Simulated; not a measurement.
# Li4Cd2Pb2, PBE: a self-consistent calculation at fixed positions

Program: an electronic-structure code (development build), plane waves with its own PAW datasets. The cell is a known structure type with other elements put in, then strained and with its atoms displaced. It was generated, and needn't be a real material.

## Input

Lengths are in Å, energies in eV and positions fractional. Keys for the starting density, mixing and convergence are left out.

```yaml
crystal:
  lattice:
    - [4.766879, -0.008899, 0.023776]
    - [-2.391146, 4.08789, -0.003484]
    - [0.048176, 0.019662, 9.590785]
  atoms:
    - { symbol: Li, position: [0.319698, 0.656678, 0.422593] }
    - { symbol: Li, position: [0.673623, 0.346061, 0.932392] }
    - { symbol: Li, position: [0.329274, 0.666992, 0.07585] }
    - { symbol: Li, position: [0.653259, 0.344463, 0.571605] }
    - { symbol: Cd, position: [0.01422, 0.007086, 0.245298] }
    - { symbol: Cd, position: [0.994988, 0.029471, 0.74738] }
    - { symbol: Pb, position: [0.342068, 0.678938, 0.749244] }
    - { symbol: Pb, position: [0.644225, 0.283094, 0.259903] }
kpoints:
  mp_grid: { grid: [5, 5, 2], shift: [0.5, 0.5, 0.5] }
magnetization:
  spin_polarized: false
scf:
  occupations: { method: fermi_dirac }
  lower_state_search: "off"
hamiltonian:
  pseudopotentials: { kind: paw }
  xc: pbe
basis:
  ecutwfc: 420
```

## Result

- Free energy: -41141.3502 eV per cell, -5142.6688 eV per atom (its zero depends on the PAW datasets)
- Energy extrapolated to zero smearing: -41141.3318 eV per cell
- Valence electrons: 80
- k-points at the start of the run: 25
- Spin: not polarised

Electrons near each atom are the smooth valence density's integral over a sphere (radii in Å: Li 1.40, Cd 1.40, Pb 1.40). The spheres may overlap, only waves up to 11 Å⁻¹ are summed, and the values aren't ionic charges.

| Atom | Electrons |
|---|---|
| Li 1 | 2.47 |
| Li 2 | 2.43 |
| Li 3 | 2.46 |
| Li 4 | 2.47 |
| Cd 5 | 18.87 |
| Cd 6 | 18.86 |
| Pb 7 | 12.22 |
| Pb 8 | 12.24 |

Long-wave Fourier components of the smooth valence density, as its integral over the cell times exp(-iG·r), in electrons:

| h k l | d, Å | Re | Im |
|---|---|---|---|
| 0 0 1 | 9.590 | -0.59 | -0.18 |
| 0 0 2 | 4.795 | -49.5 | -0.37 |
| 1 -1 0 | 4.124 | 16.1 | 3.34 |
| 1 0 0 | 4.110 | 16.2 | -1.57 |
| 0 1 0 | 4.083 | 20.6 | -4.26 |
| 1 -1 1 | 3.797 | -15.4 | 1.49 |
| 1 0 1 | 3.792 | 10.7 | 0.37 |
| 1 -1 -1 | 3.779 | 16.1 | -0.67 |
| 1 0 -1 | 3.763 | -9.30 | -0.94 |
| 0 1 1 | 3.763 | -11.7 | -1.68 |
| 0 1 -1 | 3.751 | 12.5 | 2.90 |
| 0 0 3 | 3.197 | 1.23 | -0.28 |
| 1 0 2 | 3.137 | -21.5 | -0.18 |
| 1 -1 2 | 3.137 | -19.6 | -5.43 |

This state isn't known to be the ground state.
